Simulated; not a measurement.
# ZnCuF3, r2SCAN: a self-consistent calculation at fixed positions

Program: an electronic-structure code (development build), plane waves with its own PAW datasets. The cell is a known structure type with other elements put in, then strained and with its atoms displaced. It was generated, and needn't be a real material.

## Input

Lengths are in Å, energies in eV and positions fractional. Keys for the starting density, mixing and convergence are left out.

```yaml
crystal:
  lattice:
    - [3.856095, -0.000514, -0.00032]
    - [-0.000514, 3.856199, 0.000726]
    - [-0.00032, 0.000726, 3.857275]
  atoms:
    - { symbol: Zn, position: [0.505851, 0.489379, 0.510034] }
    - { symbol: Cu, position: [0.001801, 0.011135, 0.011619] }
    - { symbol: F, position: [0.486512, 0.499998, 0.994803] }
    - { symbol: F, position: [0.005759, 0.511412, 0.504543] }
    - { symbol: F, position: [0.505821, 0.022277, 0.510083] }
kpoints:
  mp_grid: { grid: [5, 5, 5], shift: [0.0, 0.0, 0.0] }
magnetization:
  spin_polarized: true
  magnetic_field: 3.46
scf:
  occupations: { method: fermi_dirac, width: 0.0126 }
hamiltonian:
  pseudopotentials: { kind: paw }
  xc: r2scan
basis:
  ecutwfc: 500
```

## Result

- Free energy: -12385.8963 eV per cell, -2477.1793 eV per atom (its zero depends on the PAW datasets)
- Energy extrapolated to zero smearing: -12385.8963 eV per cell
- Valence electrons: 52
- k-points at the start of the run: 63
- Spin: collinear, with every site's spin moment under 0.01 μB

Electrons near each atom are the smooth valence density's integral over a sphere (radii in Å: Zn 1.40, Cu 1.40, F 0.96). The spheres may overlap, only waves up to 11 Å⁻¹ are summed, and the values aren't ionic charges.

| Atom | Electrons |
|---|---|
| Zn 1 | 12.45 |
| Cu 2 | 17.76 |
| F 3 | 6.79 |
| F 4 | 6.78 |
| F 5 | 6.81 |

Long-wave Fourier components of the smooth valence density, as its integral over the cell times exp(-iG·r), in electrons:

| h k l | d, Å | Re | Im |
|---|---|---|---|
| 0 0 1 | 3.857 | 0.45 | 0.19 |
| 0 1 0 | 3.856 | 0.40 | -2.15 |
| 1 0 0 | 3.856 | 0.49 | -0.35 |
| 0 1 1 | 2.728 | 16.7 | -1.60 |
| 1 0 -1 | 2.727 | 16.8 | 0.98 |
| 1 -1 0 | 2.727 | 16.7 | -0.29 |
| 1 0 1 | 2.727 | 16.7 | -2.78 |
| 0 1 -1 | 2.727 | 16.7 | 1.42 |
| 1 1 0 | 2.726 | 16.8 | 1.02 |
| 1 -1 -1 | 2.227 | 18.7 | 3.20 |
| 1 1 1 | 2.227 | 18.5 | -2.84 |
| 1 -1 1 | 2.226 | 18.9 | 1.73 |
| 1 1 -1 | 2.226 | 18.8 | -1.39 |
| 0 0 2 | 1.929 | 29.0 | -2.90 |

This state isn't known to be the ground state.
